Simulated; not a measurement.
# S6Tl4Sn2, LDA: a self-consistent calculation at fixed positions

Program: an electronic-structure code (development build), plane waves with its own PAW datasets. The cell is a slab in vacuum. It was generated, and needn't be a real material.

## Input

Lengths are in Å, energies in eV and positions fractional. Keys for the starting density, mixing and convergence are left out.

```yaml
crystal:
  lattice:
    - [11.303934, 0.0, 0.0]
    - [-0.159061, -8.150199, 0.0]
    - [0.0, 0.0, 19.94716109]
  atoms:
    - { symbol: S, position: [0.207164, 0.876595, 0.52059455] }
    - { symbol: S, position: [0.869299, 0.862294, 0.54176737] }
    - { symbol: Tl, position: [0.060637, 0.578541, 0.5738742] }
    - { symbol: Tl, position: [0.014427, 0.173713, 0.49544253] }
    - { symbol: Tl, position: [0.68036, 0.76373, 0.43866719] }
    - { symbol: Tl, position: [0.339743, 0.169209, 0.45923168] }
    - { symbol: Sn, position: [0.309488, 0.643107, 0.46064891] }
    - { symbol: Sn, position: [0.705166, 0.227315, 0.43372028] }
    - { symbol: S, position: [0.180771, 0.457187, 0.4261258] }
    - { symbol: S, position: [0.837627, 0.469528, 0.46834859] }
    - { symbol: S, position: [0.45276, 0.565194, 0.53443294] }
    - { symbol: S, position: [0.603744, 0.147069, 0.54024756] }
kpoints:
  mp_grid: { grid: [2, 3, 1], shift: [0.0, 0.0, 0.0] }
magnetization:
  spin_polarized: false
scf:
  occupations: { method: fermi_dirac, width: 0.0672 }
  lower_state_search: "off"
hamiltonian:
  pseudopotentials: { kind: paw }
  xc: lda
efield:
  axis: 3
  dipole_correction: true
  amplitude: -0.008
basis:
  ecutwfc: 420
```

## Result

- Free energy: -61557.2678 eV per cell, -5129.7723 eV per atom (its zero depends on the PAW datasets)
- Energy extrapolated to zero smearing: -61557.1722 eV per cell
- Valence electrons: 116
- k-points at the start of the run: 4
- Spin: not polarised

Electrons near each atom are the smooth valence density's integral over a sphere (radii in Å: S 1.32, Tl 1.40, Sn 1.40). The spheres may overlap, only waves up to 11 Å⁻¹ are summed, and the values aren't ionic charges.

| Atom | Electrons |
|---|---|
| S 1 | 5.08 |
| S 2 | 4.90 |
| Tl 3 | 11.11 |
| Tl 4 | 11.12 |
| Tl 5 | 11.12 |
| Tl 6 | 11.13 |
| Sn 7 | 12.50 |
| Sn 8 | 12.12 |
| S 9 | 5.31 |
| S 10 | 5.06 |
| S 11 | 5.14 |
| S 12 | 5.00 |

Long-wave Fourier components of the smooth valence density, as its integral over the cell times exp(-iG·r), in electrons:

| h k l | d, Å | Re | Im |
|---|---|---|---|
| 0 0 1 | 19.947 | -108 | -10.3 |
| 1 0 0 | 11.302 | 4.07 | -4.21 |
| 0 0 2 | 9.974 | 87.8 | 18.5 |
| 1 0 1 | 9.833 | -0.34 | 12.5 |
| 1 0 -1 | 9.833 | -6.99 | -3.31 |
| 0 1 0 | 8.150 | -9.20 | -2.63 |
| 0 1 1 | 7.545 | 2.25 | 2.21 |
| 0 1 -1 | 7.545 | 13.0 | 3.45 |
| 1 0 2 | 7.478 | -2.81 | -19.4 |
| 1 0 -2 | 7.478 | 8.14 | 8.23 |
| 1 -1 0 | 6.673 | -11.0 | 11.2 |
| 0 0 3 | 6.649 | -59.8 | -23.3 |
| 1 1 0 | 6.550 | 2.05 | 9.84 |
| 1 -1 1 | 6.328 | 13.4 | -12.3 |

This state isn't known to be the ground state.
